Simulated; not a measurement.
# Eu2Cr2P2O2, PBE +U: a self-consistent calculation at fixed positions

Program: an electronic-structure code (development build), plane waves with its own PAW datasets. The cell is a known structure type with other elements put in, at an estimated volume. It was generated, and needn't be a real material.

## Input

Lengths are in Å, energies in eV and positions fractional. Keys for the starting density, mixing and convergence are left out.

```yaml
crystal:
  lattice:
    - [3.90110014, 0.0, 0.0]
    - [0.0, 3.90110014, 0.0]
    - [0.0, 0.0, 8.48489554]
  atoms:
    - { symbol: Eu, position: [0.25, 0.25, 0.66522], spin: 7.0 }
    - { symbol: Eu, position: [0.75, 0.75, 0.33478], spin: 7.0 }
    - { symbol: Cr, position: [0.75, 0.25, 0.0], spin: 3.0 }
    - { symbol: Cr, position: [0.25, 0.75, 0.0], spin: 3.0 }
    - { symbol: P, position: [0.25, 0.25, 0.1782] }
    - { symbol: P, position: [0.75, 0.75, 0.8218] }
    - { symbol: O, position: [0.75, 0.25, 0.5] }
    - { symbol: O, position: [0.25, 0.75, 0.5] }
kpoints:
  mp_grid: { grid: [5, 5, 2], shift: [0.5, 0.5, 0.0] }
magnetization:
  spin_polarized: true
scf:
  occupations: { method: fermi_dirac }
hamiltonian:
  pseudopotentials: { kind: paw }
  xc: pbe
  hubbard:
    projectors: all-electron-ortho-atomic
    sites:
      - { species: Cr, l: d, u_eff: 5.92 }
      - { species: Eu, l: f, u_eff: 2.03 }
      - { species: O, l: p, u_eff: 0.0 }
    v: [{ species: [Cr, O], l: [d, p], v: 1.07, r_cut: 5.091 }]
basis:
  ecutwfc: 420
```

## Result

- Free energy: -26933.9671 eV per cell, -3366.7459 eV per atom (its zero depends on the PAW datasets)
- Energy extrapolated to zero smearing: -26933.8944 eV per cell
- Valence electrons: 84
- k-points at the start of the run: 12
- Spin: collinear
- Total spin moment of the cell: about 20.0 μB

Electrons near each atom are the smooth valence density's integral over a sphere (radii in Å: Eu 1.40, Cr 1.40, P 1.39, O 0.95). The spheres may overlap, only waves up to 11 Å⁻¹ are summed, and the values aren't ionic charges. The spin moments are the program's own, from other spheres that don't overlap.

| Atom | Electrons | Spin moment, μB |
|---|---|---|
| Eu 1 | 14.80 | 6.22 |
| Eu 2 | 14.80 | 6.22 |
| Cr 3 | 13.47 | 3.69 |
| Cr 4 | 13.47 | 3.69 |
| P 5 | 4.71 | -0.39 |
| P 6 | 4.71 | -0.39 |
| O 7 | 5.60 | -0.30 |
| O 8 | 5.60 | -0.30 |

Long-wave Fourier components of the smooth valence density, as its integral over the cell times exp(-iG·r), in electrons:

| h k l | d, Å | Re | Im |
|---|---|---|---|
| 0 0 1 | 8.485 | 2.66 | 0.00 |
| 0 0 2 | 4.242 | 17.4 | 0.00 |
| 0 1 1 | 3.544 | 14.6 | 0.00 |
| 0 1 -1 | 3.544 | -14.6 | 0.00 |
| 1 0 1 | 3.544 | 14.6 | 0.00 |
| 1 0 -1 | 3.544 | -14.6 | 0.00 |
| 0 1 2 | 2.872 | -18.9 | 0.00 |
| 0 1 -2 | 2.872 | 18.9 | 0.00 |
| 1 0 2 | 2.872 | -18.9 | 0.00 |
| 1 0 -2 | 2.872 | 18.9 | 0.00 |
| 0 0 3 | 2.828 | 24.6 | 0.00 |
| 1 1 0 | 2.759 | 5.60 | 0.00 |
| 1 -1 0 | 2.759 | -5.60 | 0.00 |
| 1 1 1 | 2.623 | 16.5 | 0.00 |

This state isn't known to be the ground state.
